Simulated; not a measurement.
# Al16As15C, PBE: a self-consistent calculation at fixed positions

Program: an electronic-structure code (development build), plane waves with its own PAW datasets. The cell is a crystal's, with a point defect. It was generated, and needn't be a real material.

## Input

Lengths are in Å, energies in eV and positions fractional. Keys for the starting density, mixing and convergence are left out.

```yaml
crystal:
  lattice:
    - [-5.66207822, 5.66207822, 5.66207822]
    - [5.66207822, -5.66207822, 5.66207822]
    - [5.66207822, 5.66207822, -5.66207822]
  atoms:
    - { symbol: Al, position: [0.0, 0.0, 0.012883854] }
    - { symbol: Al, position: [0.0, 0.262883854, 0.75] }
    - { symbol: Al, position: [0.0, 0.5, 0.5] }
    - { symbol: Al, position: [0.0, 0.75, 0.25] }
    - { symbol: Al, position: [0.262883854, 0.0, 0.75] }
    - { symbol: Al, position: [0.25, 0.25, 0.5] }
    - { symbol: Al, position: [0.25, 0.5, 0.25] }
    - { symbol: Al, position: [0.25, 0.75, 0.0] }
    - { symbol: Al, position: [0.5, 0.0, 0.5] }
    - { symbol: Al, position: [0.5, 0.25, 0.25] }
    - { symbol: Al, position: [0.5, 0.5, 0.0] }
    - { symbol: Al, position: [0.5, 0.75, 0.75] }
    - { symbol: Al, position: [0.75, 0.0, 0.25] }
    - { symbol: Al, position: [0.75, 0.25, 0.0] }
    - { symbol: Al, position: [0.75, 0.5, 0.75] }
    - { symbol: Al, position: [0.737116146, 0.737116146, 0.487116146] }
    - { symbol: As, position: [0.25, 0.25, 0.25] }
    - { symbol: As, position: [0.25, 0.5, 0.0] }
    - { symbol: As, position: [0.25, 0.75, 0.75] }
    - { symbol: As, position: [0.25, 0.0, 0.5] }
    - { symbol: As, position: [0.5, 0.25, 0.0] }
    - { symbol: As, position: [0.5, 0.5, 0.75] }
    - { symbol: As, position: [0.5, 0.75, 0.5] }
    - { symbol: As, position: [0.5, 0.0, 0.25] }
    - { symbol: As, position: [0.75, 0.25, 0.75] }
    - { symbol: As, position: [0.75, 0.5, 0.5] }
    - { symbol: As, position: [0.75, 0.75, 0.25] }
    - { symbol: As, position: [0.75, 0.0, 0.0] }
    - { symbol: As, position: [0.0, 0.25, 0.5] }
    - { symbol: As, position: [0.0, 0.5, 0.25] }
    - { symbol: As, position: [0.0, 0.75, 0.0] }
    - { symbol: C, position: [0.0, 0.0, 0.75], spin: 1.0 }
kpoints:
  mp_grid: { grid: [3, 3, 3], shift: [0.0, 0.0, 0.0] }
magnetization:
  spin_polarized: true
scf:
  occupations: { method: fermi_dirac, width: 0.081 }
hamiltonian:
  pseudopotentials: { kind: paw }
  xc: pbe
basis:
  ecutwfc: 420
```

## Result

- Free energy: -81702.3148 eV per cell, -2553.1973 eV per atom (its zero depends on the PAW datasets)
- Energy extrapolated to zero smearing: -81702.2489 eV per cell
- Valence electrons: 277
- k-points at the start of the run: 4
- Spin: collinear

Electrons near each atom are the smooth valence density's integral over a sphere (radii in Å: Al 1.40, As 1.40, C 1.06). The spheres may overlap, only waves up to 11 Å⁻¹ are summed, and the values aren't ionic charges. The spin moments are the program's own, from other spheres that don't overlap.

| Atom | Electrons | Spin moment, μB |
|---|---|---|
| Al 1 | 2.12 | 0.01 |
| Al 2 | 2.12 | 0.01 |
| Al 3 | 2.22 | 0.00 |
| Al 4 | 2.22 | 0.00 |
| Al 5 | 2.12 | 0.01 |
| Al 6 | 2.22 | 0.00 |
| Al 7 | 2.22 | 0.00 |
| Al 8 | 2.22 | 0.00 |
| Al 9 | 2.22 | 0.00 |
| Al 10 | 2.22 | 0.00 |
| Al 11 | 2.22 | 0.00 |
| Al 12 | 2.22 | 0.00 |
| Al 13 | 2.22 | 0.00 |
| Al 14 | 2.22 | 0.00 |
| Al 15 | 2.22 | 0.00 |
| Al 16 | 2.12 | 0.01 |
| As 17 | 14.33 | 0.01 |
| As 18 | 14.33 | 0.01 |
| As 19 | 14.33 | 0.01 |
| As 20 | 14.33 | 0.01 |
| As 21 | 14.33 | 0.01 |
| As 22 | 14.31 | 0.01 |
| As 23 | 14.33 | 0.01 |
| As 24 | 14.31 | 0.01 |
| As 25 | 14.33 | 0.01 |
| As 26 | 14.33 | 0.01 |
| As 27 | 14.33 | 0.01 |
| As 28 | 14.33 | 0.01 |
| As 29 | 14.33 | 0.01 |
| As 30 | 14.31 | 0.01 |
| As 31 | 14.33 | 0.01 |
| C 32 | 3.21 | 0.41 |

Long-wave Fourier components of the smooth valence density, as its integral over the cell times exp(-iG·r), in electrons:

| h k l | d, Å | Re | Im |
|---|---|---|---|
| 1 0 0 | 8.007 | -10.6 | 0.00 |
| 0 0 1 | 8.007 | 0.00 | -10.6 |
| 0 1 0 | 8.007 | -10.6 | 0.00 |
| 0 1 -1 | 8.007 | 0.00 | 10.6 |
| 1 0 -1 | 8.007 | 0.00 | 10.6 |
| 1 -1 0 | 8.007 | -10.6 | 0.00 |
| 1 1 -1 | 5.662 | 0.00 | 10.2 |
| 1 -1 1 | 5.662 | 0.00 | -10.2 |
| 1 -1 -1 | 5.662 | 0.00 | 10.2 |
| 1 1 0 | 4.623 | -9.39 | -0.20 |
| 0 1 1 | 4.623 | 0.20 | -9.39 |
| 0 1 -2 | 4.623 | 9.39 | 0.20 |
| 0 2 -1 | 4.623 | 0.20 | 9.39 |
| 1 0 1 | 4.623 | 0.20 | -9.39 |

This state isn't known to be the ground state.
